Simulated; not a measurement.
# RbSiH4, LDA: a self-consistent calculation at fixed positions

Program: an electronic-structure code (development build), plane waves with its own PAW datasets. The cell is disordered. It was generated, and needn't be a real material.

## Input

Lengths are in Å, energies in eV and positions fractional. Keys for the starting density, mixing and convergence are left out.

```yaml
crystal:
  lattice:
    - [4.407449, 0.213177, 0.732072]
    - [0.735022, 3.739591, 1.102029]
    - [0.92578, 0.291931, 4.230945]
  atoms:
    - { symbol: Rb, position: [0.954202, 0.806802, 0.889654] }
    - { symbol: Si, position: [0.451522, 0.380097, 0.448508] }
    - { symbol: H, position: [0.730523, 0.990021, 0.411632] }
    - { symbol: H, position: [0.531743, 0.777765, 0.56039] }
    - { symbol: H, position: [0.655639, 0.461251, 0.684584] }
    - { symbol: H, position: [0.034665, 0.442332, 0.50732] }
kpoints:
  mp_grid: { grid: [5, 5, 5], shift: [0.5, 0.5, 0.0] }
magnetization:
  spin_polarized: false
scf:
  occupations: { method: fermi_dirac, width: 0.017 }
  lower_state_search: "off"
hamiltonian:
  pseudopotentials: { kind: paw }
  xc: lda
basis:
  ecutwfc: 420
```

## Result

- Free energy: -3838.5448 eV per cell, -639.7575 eV per atom (its zero depends on the PAW datasets)
- Energy extrapolated to zero smearing: -3838.5445 eV per cell
- Valence electrons: 17
- k-points at the start of the run: 63
- Spin: not polarised

Electrons near each atom are the smooth valence density's integral over a sphere (radii in Å: Rb 1.40, Si 1.40, H 0.66). The spheres may overlap, only waves up to 11 Å⁻¹ are summed, and the values aren't ionic charges.

| Atom | Electrons |
|---|---|
| Rb 1 | 7.63 |
| Si 2 | 3.37 |
| H 3 | 0.64 |
| H 4 | 0.61 |
| H 5 | 0.61 |
| H 6 | 0.62 |

Long-wave Fourier components of the smooth valence density, as its integral over the cell times exp(-iG·r), in electrons:

| h k l | d, Å | Re | Im |
|---|---|---|---|
| 1 0 0 | 4.100 | 3.05 | 2.45 |
| 0 0 1 | 3.837 | 0.10 | 3.48 |
| 0 1 0 | 3.635 | 0.01 | 4.00 |
| 1 0 1 | 3.355 | 3.71 | 3.47 |
| 0 1 1 | 3.163 | -0.66 | 4.04 |
| 1 1 1 | 3.162 | -1.10 | 3.03 |
| 1 1 0 | 2.958 | 0.32 | 4.42 |
| 1 -1 0 | 2.532 | 2.08 | -1.85 |
| 1 0 -1 | 2.454 | 3.39 | -1.45 |
| 0 1 -1 | 2.311 | 2.78 | 1.88 |
| 1 -1 -1 | 2.138 | -0.35 | -3.25 |
| 2 1 1 | 2.137 | -1.69 | 1.45 |
| 1 1 2 | 2.125 | -3.93 | 0.60 |
| 2 0 1 | 2.091 | 0.55 | 2.82 |

This state isn't known to be the ground state.
